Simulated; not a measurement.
# GaW4Se8, a composed functional: a self-consistent calculation at fixed positions

Program: an electronic-structure code (development build), plane waves with its own PAW datasets. The cell is a known structure type with other elements put in, at an estimated volume. It was generated, and needn't be a real material.

## Input

Lengths are in Å, energies in eV and positions fractional. Keys for the starting density, mixing and convergence are left out.

```yaml
crystal:
  lattice:
    - [0.0, 5.153633, 5.153633]
    - [5.153633, 0.0, 5.153633]
    - [5.153633, 5.153633, 0.0]
  atoms:
    - { symbol: Ga, position: [0.0, 0.0, 0.0] }
    - { symbol: W, position: [0.6034, 0.6034, 0.6034] }
    - { symbol: W, position: [0.1898, 0.6034, 0.6034] }
    - { symbol: W, position: [0.6034, 0.6034, 0.1898] }
    - { symbol: W, position: [0.6034, 0.1898, 0.6034] }
    - { symbol: Se, position: [0.3678, 0.3678, 0.3678] }
    - { symbol: Se, position: [0.8966, 0.3678, 0.3678] }
    - { symbol: Se, position: [0.3678, 0.3678, 0.8966] }
    - { symbol: Se, position: [0.3678, 0.8966, 0.3678] }
    - { symbol: Se, position: [0.8637, 0.8637, 0.8637] }
    - { symbol: Se, position: [0.4089, 0.8637, 0.8637] }
    - { symbol: Se, position: [0.8637, 0.8637, 0.4089] }
    - { symbol: Se, position: [0.8637, 0.4089, 0.8637] }
kpoints:
  mp_grid: { grid: [3, 3, 3], shift: [0.0, 0.0, 0.0] }
magnetization:
  spin_polarized: false
scf:
  occupations: { method: fermi_dirac }
  lower_state_search: "off"
hamiltonian:
  pseudopotentials: { kind: paw }
  xc: { exchange: r2scan, correlation: pbe }
basis:
  ecutwfc: 500
```

## Result

- Free energy: -89198.5763 eV per cell, -6861.4289 eV per atom (its zero depends on the PAW datasets)
- Energy extrapolated to zero smearing: -89198.4595 eV per cell
- Valence electrons: 197
- k-points at the start of the run: 4
- Spin: not polarised

Electrons near each atom are the smooth valence density's integral over a sphere (radii in Å: Ga 1.40, W 1.40, Se 1.40). The spheres may overlap, only waves up to 11 Å⁻¹ are summed, and the values aren't ionic charges.

| Atom | Electrons |
|---|---|
| Ga 1 | 12.14 |
| W 2 | 12.48 |
| W 3 | 12.48 |
| W 4 | 12.48 |
| W 5 | 12.48 |
| Se 6 | 15.37 |
| Se 7 | 15.37 |
| Se 8 | 15.37 |
| Se 9 | 15.37 |
| Se 10 | 15.20 |
| Se 11 | 15.20 |
| Se 12 | 15.20 |
| Se 13 | 15.20 |

Long-wave Fourier components of the smooth valence density, as its integral over the cell times exp(-iG·r), in electrons:

| h k l | d, Å | Re | Im |
|---|---|---|---|
| 0 0 1 | 5.951 | -13.5 | 11.9 |
| 0 1 0 | 5.951 | -13.5 | 11.9 |
| 1 0 0 | 5.951 | -13.5 | 11.9 |
| 1 1 1 | 5.951 | -13.5 | -11.9 |
| 0 1 1 | 5.154 | 10.2 | 0.00 |
| 1 0 1 | 5.154 | 10.2 | 0.00 |
| 1 1 0 | 5.154 | 10.2 | 0.00 |
| 1 -1 0 | 3.644 | 13.8 | 0.00 |
| 1 2 1 | 3.644 | 13.8 | 0.00 |
| 2 1 1 | 3.644 | 13.8 | 0.00 |
| 0 1 -1 | 3.644 | 13.8 | 0.00 |
| 1 0 -1 | 3.644 | 13.8 | 0.00 |
| 1 1 2 | 3.644 | 13.8 | 0.00 |
| 0 1 2 | 3.108 | 16.3 | 9.49 |

This state isn't known to be the ground state.
